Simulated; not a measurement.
# S4TiI2, r2SCAN: a self-consistent calculation at fixed positions

Program: an electronic-structure code (development build), plane waves with its own PAW datasets. The cell is a known structure type with other elements put in, at an estimated volume. It was generated, and needn't be a real material.

## Input

Lengths are in Å, energies in eV and positions fractional. Keys for the starting density, mixing and convergence are left out.

```yaml
crystal:
  lattice:
    - [4.18165847, 0.0, 0.0]
    - [-2.09082974, 3.62142506, 0.0]
    - [-2.09082974, 1.20714202, 13.41750905]
  atoms:
    - { symbol: S, position: [0.459, 0.541, 0.377] }
    - { symbol: S, position: [0.294, 0.706, 0.882] }
    - { symbol: S, position: [0.872, 0.128, 0.616] }
    - { symbol: S, position: [0.04, 0.96, 0.12] }
    - { symbol: Ti, position: [0.396, 0.604, 0.188] }
    - { symbol: I, position: [0.166, 0.834, 0.498] }
    - { symbol: I, position: [0.937, 0.063, 0.811] }
kpoints:
  mp_grid: { grid: [5, 5, 2], shift: [0.0, 0.0, 0.5] }
magnetization:
  spin_polarized: true
scf:
  occupations: { method: fermi_dirac }
hamiltonian:
  pseudopotentials: { kind: paw }
  xc: r2scan
basis:
  ecutwfc: 500
```

## Result

- Free energy: -21180.6496 eV per cell, -3025.8071 eV per atom (its zero depends on the PAW datasets)
- Energy extrapolated to zero smearing: -21180.5429 eV per cell
- Valence electrons: 70
- k-points at the start of the run: 15
- Spin: collinear
- Total spin moment of the cell: about 1.9 μB

Electrons near each atom are the smooth valence density's integral over a sphere (radii in Å: S 1.32, Ti 1.40, I 1.40). The spheres may overlap, only waves up to 11 Å⁻¹ are summed, and the values aren't ionic charges. The spin moments are the program's own, from other spheres that don't overlap.

| Atom | Electrons | Spin moment, μB |
|---|---|---|
| S 1 | 5.12 | -0.08 |
| S 2 | 5.20 | 0.00 |
| S 3 | 5.07 | 0.31 |
| S 4 | 5.28 | -0.09 |
| Ti 5 | 10.50 | 1.04 |
| I 6 | 14.88 | 0.25 |
| I 7 | 15.00 | 0.00 |

Long-wave Fourier components of the smooth valence density, as its integral over the cell times exp(-iG·r), in electrons:

| h k l | d, Å | Re | Im |
|---|---|---|---|
| 0 0 1 | 13.418 | -5.87 | 4.06 |
| 0 0 2 | 6.709 | -1.79 | 3.40 |
| 0 0 3 | 4.473 | -33.0 | -1.84 |
| 0 1 0 | 3.607 | 11.4 | 13.1 |
| 1 0 0 | 3.607 | 11.4 | -13.1 |
| 1 -1 -1 | 3.607 | 11.4 | 13.1 |
| 0 1 1 | 3.564 | 7.47 | 11.0 |
| 1 0 -1 | 3.564 | 7.47 | -11.0 |
| 1 -1 0 | 3.564 | 7.47 | 11.0 |
| 1 0 1 | 3.408 | -11.0 | 21.4 |
| 1 -1 -2 | 3.408 | -11.0 | -21.4 |
| 0 1 -1 | 3.408 | -11.0 | -21.4 |
| 0 0 4 | 3.354 | -0.69 | -3.03 |
| 1 0 -2 | 3.303 | 3.84 | -11.6 |

This state isn't known to be the ground state.
